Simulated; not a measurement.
# C2NH5, PBE: a self-consistent calculation at fixed positions

Program: an electronic-structure code (development build), plane waves with its own PAW datasets. The system is an isolated atom, molecule or cluster in a periodic box.

## Input

Lengths are in Å, energies in eV and positions fractional. Keys for the starting density, mixing and convergence are left out.

```yaml
crystal:
  lattice:
    - [12.611863, 0.0, 0.0]
    - [0.0, 14.098949, 0.0]
    - [0.0, 0.0, 12.337628]
  atoms:
    - { symbol: C, position: [0.507851304, 0.400189605, 0.504332402] }
    - { symbol: C, position: [0.505276871, 0.517936066, 0.513837293] }
    - { symbol: "N", position: [0.432661544, 0.554849526, 0.574262377] }
    - { symbol: H, position: [0.58351971, 0.382085087, 0.546345622] }
    - { symbol: H, position: [0.521300018, 0.38987092, 0.425737623] }
    - { symbol: H, position: [0.442958352, 0.372552044, 0.534939465] }
    - { symbol: H, position: [0.567156318, 0.563464522, 0.476688172] }
    - { symbol: H, position: [0.41648029, 0.627447956, 0.56590729] }
kpoints:
  mp_grid: { grid: [1, 1, 1], shift: [0.0, 0.0, 0.0] }
magnetization:
  spin_polarized: false
scf:
  occupations: { method: fermi_dirac, width: 0.0226 }
  lower_state_search: "off"
hamiltonian:
  pseudopotentials: { kind: paw }
  xc: pbe
basis:
  ecutwfc: 420
```

## Result

- Free energy: -964.7357 eV per cell, -120.5920 eV per atom (its zero depends on the PAW datasets)
- Energy extrapolated to zero smearing: -964.7357 eV per cell
- Valence electrons: 18
- k-points at the start of the run: 1
- Spin: not polarised

Electrons near each atom are the smooth valence density's integral over a sphere (radii in Å: C 1.06, N 1.02, H 0.66). The spheres may overlap, only waves up to 11 Å⁻¹ are summed, and the values aren't ionic charges.

| Atom | Electrons |
|---|---|
| C 1 | 4.67 |
| C 2 | 4.55 |
| N 3 | 5.32 |
| H 4 | 0.84 |
| H 5 | 1.00 |
| H 6 | 1.01 |
| H 7 | 0.85 |
| H 8 | 0.90 |

Long-wave Fourier components of the smooth valence density, as its integral over the cell times exp(-iG·r), in electrons:

| h k l | d, Å | Re | Im |
|---|---|---|---|
| 0 1 0 | 14.099 | -15.5 | -1.12 |
| 1 0 0 | 12.612 | -16.6 | -1.61 |
| 0 0 1 | 12.338 | -16.6 | 3.04 |
| 1 1 0 | 9.400 | 15.4 | 2.68 |
| 1 -1 0 | 9.400 | 13.2 | 0.25 |
| 0 1 1 | 9.285 | 13.4 | -1.49 |
| 0 1 -1 | 9.285 | 15.1 | 3.93 |
| 1 0 1 | 8.819 | 16.5 | -1.35 |
| 1 0 -1 | 8.819 | 14.2 | 3.99 |
| 1 1 1 | 7.477 | -14.4 | 0.33 |
| 1 1 -1 | 7.477 | -13.9 | -5.32 |
| 1 -1 1 | 7.477 | -14.1 | 2.03 |
| 1 -1 -1 | 7.477 | -10.4 | -1.85 |
| 0 2 0 | 7.050 | 9.24 | 0.85 |

This state isn't known to be the ground state.
